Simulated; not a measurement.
# Re6Nb10, r2SCAN: a self-consistent calculation at fixed positions

Program: an electronic-structure code (development build), plane waves with its own PAW datasets. The cell is a known structure type with other elements put in, at an estimated volume. It was generated, and needn't be a real material.

## Input

Lengths are in Å, energies in eV and positions fractional. Keys for the starting density, mixing and convergence are left out.

```yaml
crystal:
  lattice:
    - [0.0, 0.0, 4.974681]
    - [5.063655, -5.063655, 2.48734]
    - [5.063655, 5.063655, -2.48734]
  atoms:
    - { symbol: Re, position: [0.6654, 0.5, 0.8308] }
    - { symbol: Re, position: [0.1654, 0.1692, 0.5] }
    - { symbol: Re, position: [0.3346, 0.5, 0.1692] }
    - { symbol: Re, position: [0.8346, 0.8308, 0.5] }
    - { symbol: Nb, position: [0.2215, 0.8546, 0.2976] }
    - { symbol: Nb, position: [0.0761, 0.7024, 0.8546] }
    - { symbol: Nb, position: [0.7785, 0.1454, 0.7024] }
    - { symbol: Nb, position: [0.9239, 0.2976, 0.1454] }
    - { symbol: Nb, position: [0.2785, 0.2976, 0.8546] }
    - { symbol: Nb, position: [0.4239, 0.8546, 0.7024] }
    - { symbol: Nb, position: [0.7215, 0.7024, 0.1454] }
    - { symbol: Nb, position: [0.5761, 0.1454, 0.2976] }
    - { symbol: Re, position: [0.0, 0.0, 0.0] }
    - { symbol: Re, position: [0.5, 0.0, 0.0] }
    - { symbol: Nb, position: [0.75, 0.5, 0.5] }
    - { symbol: Nb, position: [0.25, 0.5, 0.5] }
kpoints:
  mp_grid: { grid: [4, 3, 3], shift: [0.5, 0.5, 0.5] }
magnetization:
  spin_polarized: false
scf:
  occupations: { method: fermi_dirac }
  lower_state_search: "off"
hamiltonian:
  pseudopotentials: { kind: paw }
  xc: r2scan
basis:
  ecutwfc: 500
```

## Result

- Free energy: -110915.4108 eV per cell, -6932.2132 eV per atom (its zero depends on the PAW datasets)
- Energy extrapolated to zero smearing: -110915.1597 eV per cell
- Valence electrons: 220
- k-points at the start of the run: 12
- Spin: not polarised

Electrons near each atom are the smooth valence density's integral over a sphere (radii in Å: Re 1.40, Nb 1.40). The spheres may overlap, only waves up to 11 Å⁻¹ are summed, and the values aren't ionic charges.

| Atom | Electrons |
|---|---|
| Re 1 | 14.00 |
| Re 2 | 14.00 |
| Re 3 | 14.00 |
| Re 4 | 14.00 |
| Nb 5 | 11.73 |
| Nb 6 | 11.73 |
| Nb 7 | 11.73 |
| Nb 8 | 11.73 |
| Nb 9 | 11.73 |
| Nb 10 | 11.73 |
| Nb 11 | 11.73 |
| Nb 12 | 11.73 |
| Re 13 | 14.73 |
| Re 14 | 14.73 |
| Nb 15 | 11.89 |
| Nb 16 | 11.89 |

Long-wave Fourier components of the smooth valence density, as its integral over the cell times exp(-iG·r), in electrons:

| h k l | d, Å | Re | Im |
|---|---|---|---|
| 0 1 0 | 7.161 | 4.51 | 0.00 |
| 0 0 1 | 7.161 | 4.51 | 0.00 |
| 0 1 1 | 5.064 | 6.40 | 0.00 |
| 0 1 -1 | 5.064 | 6.40 | 0.00 |
| 0 2 0 | 3.580 | 10.0 | 0.00 |
| 0 0 2 | 3.580 | 10.0 | 0.00 |
| 1 2 0 | 3.349 | -8.25 | 0.00 |
| 1 2 -1 | 3.349 | 8.25 | 0.00 |
| 1 1 1 | 3.349 | 8.25 | 0.00 |
| 1 1 -2 | 3.349 | -8.25 | 0.00 |
| 1 -1 0 | 3.349 | 8.25 | 0.00 |
| 1 -1 -1 | 3.349 | -8.25 | 0.00 |
| 1 0 1 | 3.349 | -8.25 | 0.00 |
| 1 0 -2 | 3.349 | 8.25 | 0.00 |

This state isn't known to be the ground state.
